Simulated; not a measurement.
# CuBC4F4, PBE +U: a self-consistent calculation at fixed positions

Program: an electronic-structure code (development build), plane waves with its own PAW datasets. The cell is a known structure type with other elements put in, at an estimated volume. It was generated, and needn't be a real material.

## Input

Lengths are in Å, energies in eV and positions fractional. Keys for the starting density, mixing and convergence are left out.

```yaml
crystal:
  lattice:
    - [5.62154744, 0.0, 0.0]
    - [0.0, 5.62154744, 0.0]
    - [0.0, 0.0, 5.62154744]
  symmetry: { detect: false, time_reversal: true }
  atoms:
    - { symbol: Cu, position: [0.5, 0.5, 0.5], spin: 1.0 }
    - { symbol: B, position: [0.0, 0.0, 0.0] }
    - { symbol: C, position: [0.83125, 0.16875, 0.16875] }
    - { symbol: C, position: [0.16875, 0.16875, 0.83125] }
    - { symbol: C, position: [0.16875, 0.83125, 0.16875] }
    - { symbol: C, position: [0.83125, 0.83125, 0.83125] }
    - { symbol: F, position: [0.7101, 0.2899, 0.2899] }
    - { symbol: F, position: [0.2899, 0.2899, 0.7101] }
    - { symbol: F, position: [0.2899, 0.7101, 0.2899] }
    - { symbol: F, position: [0.7101, 0.7101, 0.7101] }
kpoints:
  mp_grid: { grid: [3, 3, 3], shift: [0.0, 0.0, 0.0] }
magnetization:
  spin_polarized: true
scf:
  occupations: { method: fermi_dirac }
  lower_state_search: standard
hamiltonian:
  pseudopotentials: { kind: paw }
  xc: pbe
  hubbard:
    projectors: all-electron-ortho-atomic
    sites:
      - { species: Cu, l: d, u_eff: 6.85 }
      - { species: F, l: p, u_eff: 0.0 }
    v: [{ species: [Cu, F], l: [d, p], v: 0.35, r_cut: 2.455 }]
basis:
  ecutwfc: 420
```

## Result

- Free energy: -10991.6196 eV per cell, -1099.1620 eV per atom (its zero depends on the PAW datasets)
- Energy extrapolated to zero smearing: -10991.5572 eV per cell
- Valence electrons: 66
- k-points at the start of the run: 14
- Spin: collinear
- Total spin moment of the cell: about 0.0 μB

Electrons near each atom are the smooth valence density's integral over a sphere (radii in Å: Cu 1.40, B 1.15, C 1.06, F 0.96). The spheres may overlap, only waves up to 11 Å⁻¹ are summed, and the values aren't ionic charges. The spin moments are the program's own, from other spheres that don't overlap.

| Atom | Electrons | Spin moment, μB |
|---|---|---|
| Cu 1 | 18.38 | 0.00 |
| B 2 | 3.43 | 0.00 |
| C 3 | 4.98 | -0.28 |
| C 4 | 4.98 | -0.28 |
| C 5 | 4.98 | 0.28 |
| C 6 | 4.98 | 0.28 |
| F 7 | 7.04 | -0.10 |
| F 8 | 7.04 | -0.10 |
| F 9 | 7.04 | 0.10 |
| F 10 | 7.04 | 0.10 |

Long-wave Fourier components of the smooth valence density, as its integral over the cell times exp(-iG·r), in electrons:

| h k l | d, Å | Re | Im |
|---|---|---|---|
| 0 0 1 | 5.622 | -14.5 | 0.00 |
| 0 1 0 | 5.622 | -14.5 | 0.00 |
| 1 0 0 | 5.622 | -14.5 | 0.00 |
| 0 1 1 | 3.975 | 22.3 | 0.00 |
| 0 1 -1 | 3.975 | 22.3 | 0.00 |
| 1 0 1 | 3.975 | 22.2 | 0.00 |
| 1 0 -1 | 3.975 | 22.2 | 0.00 |
| 1 1 0 | 3.975 | 22.3 | 0.00 |
| 1 -1 0 | 3.975 | 22.3 | 0.00 |
| 1 1 1 | 3.246 | -12.9 | -26.0 |
| 1 1 -1 | 3.246 | -12.9 | 26.0 |
| 1 -1 1 | 3.246 | -12.9 | 26.0 |
| 1 -1 -1 | 3.246 | -12.9 | -26.0 |
| 0 0 2 | 2.811 | -6.56 | 0.00 |

This state isn't known to be the ground state.
